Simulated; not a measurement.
# Rh2Si, PBE: a self-consistent calculation at fixed positions

Program: an electronic-structure code (development build), plane waves with its own PAW datasets. The cell is a known structure type with other elements put in, then strained and with its atoms displaced. It was generated, and needn't be a real material.

## Input

Lengths are in Å, energies in eV and positions fractional. Keys for the starting density, mixing and convergence are left out.

```yaml
crystal:
  lattice:
    - [-0.015171, 3.887647, -0.010912]
    - [3.893674, -0.015171, 0.007084]
    - [1.933901, 1.944478, -2.921173]
  atoms:
    - { symbol: Rh, position: [0.77315, 0.213132, 0.523197] }
    - { symbol: Rh, position: [0.273435, 0.76887, 0.42675] }
    - { symbol: Si, position: [0.908688, 0.041112, 0.047111] }
kpoints:
  mp_grid: { grid: [6, 6, 6], shift: [0.0, 0.5, 0.5] }
magnetization:
  spin_polarized: false
scf:
  occupations: { method: fermi_dirac }
  lower_state_search: "off"
hamiltonian:
  pseudopotentials: { kind: paw }
  xc: pbe
basis:
  ecutwfc: 420
```

## Result

- Free energy: -13441.8496 eV per cell, -4480.6165 eV per atom (its zero depends on the PAW datasets)
- Energy extrapolated to zero smearing: -13441.8135 eV per cell
- Valence electrons: 38
- k-points at the start of the run: 108
- Spin: not polarised

Electrons near each atom are the smooth valence density's integral over a sphere (radii in Å: Rh 1.40, Si 1.40). The spheres may overlap, only waves up to 11 Å⁻¹ are summed, and the values aren't ionic charges.

| Atom | Electrons |
|---|---|
| Rh 1 | 16.66 |
| Rh 2 | 16.66 |
| Si 3 | 4.76 |

Long-wave Fourier components of the smooth valence density, as its integral over the cell times exp(-iG·r), in electrons:

| h k l | d, Å | Re | Im |
|---|---|---|---|
| 0 1 0 | 3.245 | 5.27 | -0.11 |
| 1 0 1 | 3.244 | -5.54 | 0.30 |
| 0 1 1 | 3.234 | 3.90 | -0.08 |
| 1 0 0 | 3.228 | 1.01 | 0.73 |
| 0 0 1 | 2.919 | -18.7 | -3.49 |
| 1 -1 0 | 2.762 | -18.6 | 4.70 |
| 1 1 1 | 2.740 | -18.7 | -1.27 |
| 1 -1 1 | 2.013 | 12.0 | -0.50 |
| 1 -1 -1 | 2.000 | 12.4 | -4.63 |
| 1 1 2 | 1.999 | 11.8 | 2.69 |
| 1 1 0 | 1.997 | 13.1 | -1.15 |
| 0 2 1 | 1.947 | 12.4 | 3.38 |
| 2 0 1 | 1.944 | 12.0 | -1.65 |
| 1 0 2 | 1.744 | 5.67 | 0.94 |

This state isn't known to be the ground state.
